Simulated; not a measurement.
# BiAgCs2Br6, a composed functional: a self-consistent calculation at fixed positions

Program: an electronic-structure code (development build), plane waves with its own PAW datasets. The cell is strained, with displaced atoms. It was generated, and needn't be a real material.

## Input

Lengths are in Å, energies in eV and positions fractional. Keys for the starting density, mixing and convergence are left out.

```yaml
crystal:
  lattice:
    - [-0.014283, 5.721933, 5.772212]
    - [5.715797, -0.001111, 5.759039]
    - [5.717802, 5.710766, -0.003116]
  atoms:
    - { symbol: Bi, position: [0.007476, 0.982472, 0.007614] }
    - { symbol: Ag, position: [0.496767, 0.501983, 0.497561] }
    - { symbol: Cs, position: [0.252273, 0.257384, 0.246025] }
    - { symbol: Cs, position: [0.73821, 0.771548, 0.743732] }
    - { symbol: Br, position: [0.259781, 0.768809, 0.228576] }
    - { symbol: Br, position: [0.240516, 0.74676, 0.755133] }
    - { symbol: Br, position: [0.760614, 0.258864, 0.733678] }
    - { symbol: Br, position: [0.745822, 0.256962, 0.246901] }
    - { symbol: Br, position: [0.247416, 0.238914, 0.744494] }
    - { symbol: Br, position: [0.753181, 0.760841, 0.244421] }
kpoints:
  mp_grid: { grid: [3, 3, 3], shift: [0.5, 0.0, 0.0] }
magnetization:
  spin_polarized: false
scf:
  occupations: { method: cold, width: 0.0568 }
  lower_state_search: "off"
hamiltonian:
  pseudopotentials: { kind: paw }
  xc: { exchange: r2scan, correlation: pbesol }
basis:
  ecutwfc: 500
```

## Result

- Free energy: -48238.2159 eV per cell, -4823.8216 eV per atom (its zero depends on the PAW datasets)
- Energy extrapolated to zero smearing: -48238.2159 eV per cell
- Valence electrons: 94
- k-points at the start of the run: 14
- Spin: not polarised

Electrons near each atom are the smooth valence density's integral over a sphere (radii in Å: Bi 1.40, Ag 1.40, Cs 1.40, Br 1.40). The spheres may overlap, only waves up to 11 Å⁻¹ are summed, and the values aren't ionic charges.

| Atom | Electrons |
|---|---|
| Bi 1 | 12.55 |
| Ag 2 | 17.82 |
| Cs 3 | 6.67 |
| Cs 4 | 6.67 |
| Br 5 | 6.14 |
| Br 6 | 6.12 |
| Br 7 | 6.11 |
| Br 8 | 6.11 |
| Br 9 | 6.12 |
| Br 10 | 6.13 |

Long-wave Fourier components of the smooth valence density, as its integral over the cell times exp(-iG·r), in electrons:

| h k l | d, Å | Re | Im |
|---|---|---|---|
| 1 0 0 | 6.638 | -4.79 | -0.88 |
| 0 0 1 | 6.621 | -4.24 | -0.77 |
| 0 1 0 | 6.618 | -3.29 | 1.36 |
| 1 1 1 | 6.616 | -3.91 | -0.18 |
| 1 1 0 | 5.767 | 27.1 | 0.33 |
| 0 1 1 | 5.724 | 27.2 | 2.50 |
| 1 0 1 | 5.717 | 27.2 | -1.15 |
| 1 0 -1 | 4.068 | 25.4 | -1.64 |
| 2 1 1 | 4.064 | 25.6 | 1.51 |
| 1 2 1 | 4.057 | 25.4 | -1.17 |
| 0 1 -1 | 4.057 | 25.5 | 2.06 |
| 1 -1 0 | 4.049 | 25.3 | -0.66 |
| 1 1 2 | 4.041 | 25.4 | -0.04 |
| 2 1 0 | 3.478 | -5.11 | -0.17 |

This state isn't known to be the ground state.
